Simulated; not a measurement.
# PtHf2Cl6, PBE with spin-orbit coupling: a self-consistent calculation at fixed positions

Program: an electronic-structure code (development build), plane waves with its own PAW datasets. The cell is a known structure type with other elements put in, then strained and with its atoms displaced. It was generated, and needn't be a real material.

## Input

Lengths are in Å, energies in eV and positions fractional. Keys for the starting density, mixing and convergence are left out.

```yaml
crystal:
  lattice:
    - [0.132911, 4.648757, 4.689566]
    - [4.659767, -0.007642, 4.83012]
    - [4.709222, 4.838766, -0.057098]
  atoms:
    - { symbol: Pt, position: [0.000195, 0.017657, 0.987463] }
    - { symbol: Hf, position: [0.252767, 0.249344, 0.245021] }
    - { symbol: Hf, position: [0.743708, 0.759388, 0.74482] }
    - { symbol: Cl, position: [0.769975, 0.233639, 0.226284] }
    - { symbol: Cl, position: [0.223328, 0.775821, 0.224089] }
    - { symbol: Cl, position: [0.234613, 0.752336, 0.761743] }
    - { symbol: Cl, position: [0.760167, 0.242561, 0.75926] }
    - { symbol: Cl, position: [0.232539, 0.240879, 0.765562] }
    - { symbol: Cl, position: [0.759235, 0.778946, 0.236005] }
kpoints:
  mp_grid: { grid: [4, 4, 3], shift: [0.0, 0.0, 0.5] }
magnetization:
  noncollinear: true
  spin_orbit: true
scf:
  occupations: { method: fermi_dirac }
hamiltonian:
  pseudopotentials: { kind: paw_fr }
  xc: pbe
basis:
  ecutwfc: 420
```

## Result

- Free energy: -50511.0754 eV per cell, -5612.3417 eV per atom (its zero depends on the PAW datasets)
- Energy extrapolated to zero smearing: -50510.8510 eV per cell
- Valence electrons: 112
- k-points at the start of the run: 26
- Spin: spinor wavefunctions, with every site's spin moment under 0.01 μB

Electrons near each atom are the smooth valence density's integral over a sphere (radii in Å: Pt 1.40, Hf 1.40, Cl 1.28). The spheres may overlap, only waves up to 11 Å⁻¹ are summed, and the values aren't ionic charges.

| Atom | Electrons |
|---|---|
| Pt 1 | 17.89 |
| Hf 2 | 23.49 |
| Hf 3 | 23.49 |
| Cl 4 | 6.45 |
| Cl 5 | 6.35 |
| Cl 6 | 6.28 |
| Cl 7 | 6.31 |
| Cl 8 | 6.36 |
| Cl 9 | 6.27 |

Long-wave Fourier components of the smooth valence density, as its integral over the cell times exp(-iG·r), in electrons:

| h k l | d, Å | Re | Im |
|---|---|---|---|
| 0 0 1 | 5.557 | 18.7 | 1.30 |
| 0 1 0 | 5.478 | 19.6 | -1.82 |
| 1 1 1 | 5.474 | 18.3 | -0.43 |
| 1 0 0 | 5.268 | 17.1 | 0.04 |
| 1 1 0 | 4.785 | -17.8 | -0.28 |
| 1 0 1 | 4.742 | -17.5 | -1.32 |
| 0 1 1 | 4.615 | -17.7 | -2.24 |
| 0 1 -1 | 3.441 | 41.2 | -3.09 |
| 1 1 2 | 3.374 | 41.0 | 0.31 |
| 1 2 1 | 3.353 | 40.7 | -2.31 |
| 2 1 1 | 3.300 | 40.6 | 0.34 |
| 1 0 -1 | 3.291 | 40.4 | -1.54 |
| 1 -1 0 | 3.244 | 40.1 | 2.95 |
| 1 0 2 | 2.915 | 10.6 | 1.40 |

A later search on this cell and these settings reached a state 30 meV per atom lower, so the state above isn't the ground state.
